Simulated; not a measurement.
# Sb2Rb2Re2, r2SCAN: a self-consistent calculation at fixed positions

Program: an electronic-structure code (development build), plane waves with its own PAW datasets. The cell is a known structure type with other elements put in, then strained and with its atoms displaced. It was generated, and needn't be a real material.

## Input

Lengths are in Å, energies in eV and positions fractional. Keys for the starting density, mixing and convergence are left out.

```yaml
crystal:
  lattice:
    - [4.616692, 0.016709, -0.013797]
    - [0.016709, 4.616401, 0.035189]
    - [-0.024675, 0.062933, 8.393304]
  atoms:
    - { symbol: Sb, position: [0.995023, 0.498357, 0.19884] }
    - { symbol: Sb, position: [0.511205, 0.998722, 0.809067] }
    - { symbol: Rb, position: [0.005134, 0.475226, 0.664726] }
    - { symbol: Rb, position: [0.517677, 0.034278, 0.356051] }
    - { symbol: Re, position: [0.9849, 0.999069, 0.97768] }
    - { symbol: Re, position: [0.498666, 0.524487, 0.019684] }
kpoints:
  mp_grid: { grid: [4, 4, 2], shift: [0.5, 0.5, 0.5] }
magnetization:
  spin_polarized: false
scf:
  occupations: { method: fermi_dirac }
  lower_state_search: "off"
hamiltonian:
  pseudopotentials: { kind: paw }
  xc: r2scan
basis:
  ecutwfc: 500
```

## Result

- Free energy: -41312.8331 eV per cell, -6885.4722 eV per atom (its zero depends on the PAW datasets)
- Energy extrapolated to zero smearing: -41312.7407 eV per cell
- Valence electrons: 78
- k-points at the start of the run: 16
- Spin: not polarised

Electrons near each atom are the smooth valence density's integral over a sphere (radii in Å: Sb 1.40, Rb 1.40, Re 1.40). The spheres may overlap, only waves up to 11 Å⁻¹ are summed, and the values aren't ionic charges.

| Atom | Electrons |
|---|---|
| Sb 1 | 13.21 |
| Sb 2 | 13.29 |
| Rb 3 | 7.51 |
| Rb 4 | 7.50 |
| Re 5 | 13.36 |
| Re 6 | 13.33 |

Long-wave Fourier components of the smooth valence density, as its integral over the cell times exp(-iG·r), in electrons:

| h k l | d, Å | Re | Im |
|---|---|---|---|
| 0 0 1 | 8.393 | 28.0 | 0.58 |
| 1 0 0 | 4.617 | 0.01 | 2.68 |
| 0 1 0 | 4.616 | 0.07 | -0.48 |
| 0 0 2 | 4.196 | -0.62 | 1.75 |
| 0 1 1 | 4.071 | -0.13 | 17.3 |
| 1 0 -1 | 4.055 | -0.10 | 9.56 |
| 1 0 1 | 4.035 | 0.12 | -7.51 |
| 0 1 -1 | 4.019 | 0.25 | -11.4 |
| 1 1 0 | 3.276 | -10.3 | 0.72 |
| 1 -1 0 | 3.252 | -10.4 | 3.18 |
| 0 1 2 | 3.129 | 2.17 | 25.9 |
| 1 0 -2 | 3.115 | -0.64 | 15.1 |
| 1 0 2 | 3.096 | -2.84 | -15.1 |
| 0 1 -2 | 3.082 | 1.13 | -21.7 |

This state isn't known to be the ground state.
